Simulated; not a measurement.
# Pb2Sb2O4Cl2, BLYP: a self-consistent calculation at fixed positions

Program: an electronic-structure code (development build), plane waves with its own PAW datasets. The cell is disordered. It was generated, and needn't be a real material.

## Input

Lengths are in Å, energies in eV and positions fractional. Keys for the starting density, mixing and convergence are left out.

```yaml
crystal:
  lattice:
    - [6.788098, 0.686747, -0.031599]
    - [-0.132028, 6.018737, -0.733663]
    - [0.209308, -1.327267, 4.995686]
  atoms:
    - { symbol: Pb, position: [0.967793, 0.396511, 0.870134] }
    - { symbol: Pb, position: [0.147761, 0.891078, 0.892438] }
    - { symbol: Sb, position: [0.422794, 0.476431, 0.014351] }
    - { symbol: Sb, position: [0.715603, 0.847186, 0.319806] }
    - { symbol: O, position: [0.662333, 0.628943, 0.730199] }
    - { symbol: O, position: [0.208107, 0.067042, 0.439586] }
    - { symbol: O, position: [0.736103, 0.420707, 0.289793] }
    - { symbol: O, position: [0.932151, 0.168931, 0.332287] }
    - { symbol: Cl, position: [0.133333, 0.471644, 0.400907] }
    - { symbol: Cl, position: [0.477428, 0.276312, 0.433007] }
kpoints:
  mp_grid: { grid: [3, 3, 4], shift: [0.0, 0.5, 0.5] }
magnetization:
  spin_polarized: false
scf:
  occupations: { method: fermi_dirac }
  lower_state_search: "off"
hamiltonian:
  pseudopotentials: { kind: paw }
  xc: blyp
basis:
  ecutwfc: 420
```

## Result

- Free energy: -41305.0213 eV per cell, -4130.5021 eV per atom (its zero depends on the PAW datasets)
- Energy extrapolated to zero smearing: -41304.9130 eV per cell
- Valence electrons: 96
- k-points at the start of the run: 18
- Spin: not polarised

Electrons near each atom are the smooth valence density's integral over a sphere (radii in Å: Pb 1.40, Sb 1.40, O 0.95, Cl 1.28). The spheres may overlap, only waves up to 11 Å⁻¹ are summed, and the values aren't ionic charges.

| Atom | Electrons |
|---|---|
| Pb 1 | 11.91 |
| Pb 2 | 11.84 |
| Sb 3 | 12.86 |
| Sb 4 | 12.76 |
| O 5 | 5.35 |
| O 6 | 5.36 |
| O 7 | 5.38 |
| O 8 | 5.38 |
| Cl 9 | 6.31 |
| Cl 10 | 6.16 |

Long-wave Fourier components of the smooth valence density, as its integral over the cell times exp(-iG·r), in electrons:

| h k l | d, Å | Re | Im |
|---|---|---|---|
| 1 0 0 | 6.795 | 5.78 | 1.44 |
| 0 1 0 | 5.606 | -13.0 | -3.65 |
| 0 0 1 | 4.797 | 3.23 | -9.21 |
| 0 1 -1 | 4.591 | -7.86 | 10.7 |
| 1 1 0 | 4.527 | 2.83 | -8.70 |
| 1 -1 0 | 4.147 | 14.1 | 1.03 |
| 1 0 1 | 4.000 | 11.4 | -2.21 |
| 1 1 -1 | 3.862 | 5.86 | -4.75 |
| 1 0 -1 | 3.843 | -9.57 | -14.7 |
| 1 -1 1 | 3.749 | 8.24 | -8.09 |
| 2 0 0 | 3.398 | -2.41 | -7.73 |
| 0 1 1 | 3.114 | -15.1 | -1.33 |
| 2 1 0 | 3.027 | 1.64 | -27.5 |
| 0 2 -1 | 2.948 | 7.54 | 9.92 |

This state isn't known to be the ground state.
